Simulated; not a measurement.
# Sc2P2, a composed functional: a self-consistent calculation at fixed positions

Program: an electronic-structure code (development build), plane waves with its own PAW datasets. The cell is a known structure type with other elements put in, at an estimated volume. It was generated, and needn't be a real material.

## Input

Lengths are in Å, energies in eV and positions fractional. Keys for the starting density, mixing and convergence are left out.

```yaml
crystal:
  lattice:
    - [0.0, 3.435562, 0.0]
    - [3.435562, 0.0, 0.0]
    - [1.717781, 1.717781, -5.879202]
  atoms:
    - { symbol: Sc, position: [0.0, 0.0, 0.0] }
    - { symbol: Sc, position: [0.75, 0.25, 0.5] }
    - { symbol: P, position: [0.5, 0.5, 0.0] }
    - { symbol: P, position: [0.25, 0.75, 0.5] }
kpoints:
  mp_grid: { grid: [4, 4, 2], shift: [0, 0, 0] }
magnetization:
  spin_polarized: false
scf:
  occupations: { method: fermi_dirac, width: 0.0103 }
hamiltonian:
  pseudopotentials: { kind: paw }
  xc: { exchange: pbe, correlation: pbe, exx: { coeff: 0.272 } }
basis:
  ecutwfc: 420
```

## Result

The hybrid ran on the mesh above. Its free energy and density were then corrected to a 6×6×3 mesh, by adding the change that a PBE run showed between the two meshes.

- Free energy: -5788.8240 eV per cell, -1447.2060 eV per atom (its zero depends on the PAW datasets)
- Valence electrons: 32
- k-points at the start of the run: 14
- Spin: not polarised

Electrons near each atom are the smooth valence density's integral over a sphere (radii in Å: Sc 1.40, P 1.39). The spheres may overlap, only waves up to 11 Å⁻¹ are summed, and the values aren't ionic charges.

| Atom | Electrons |
|---|---|
| Sc 1 | 9.86 |
| Sc 2 | 9.86 |
| P 3 | 4.86 |
| P 4 | 4.86 |

Long-wave Fourier components of the smooth valence density, as the integral over the cell of the density times exp(-iG·r), in electrons:

| h k l | d, Å | Re | Im |
|---|---|---|---|
| 0 1 0 | 3.298 | 4.51 | -4.51 |
| 0 1 1 | 3.298 | 4.51 | 4.51 |
| 1 0 0 | 3.298 | 4.51 | 4.51 |
| 1 0 1 | 3.298 | 4.51 | -4.51 |
| 0 0 2 | 2.940 | 16.4 | 0.00 |
| 0 1 2 | 2.584 | 4.26 | -4.26 |
| 0 1 -1 | 2.584 | 4.25 | 4.25 |
| 1 0 2 | 2.584 | 4.26 | 4.26 |
| 1 0 -1 | 2.584 | 4.25 | -4.25 |
| 1 1 0 | 2.245 | 10.5 | 0.00 |
| 1 1 2 | 2.245 | 10.6 | 0.00 |
| 1 -1 1 | 2.245 | 10.6 | 0.00 |
| 1 -1 -1 | 2.245 | 10.6 | 0.00 |
| 0 1 3 | 1.941 | 3.77 | 3.77 |

This state isn't known to be the ground state.
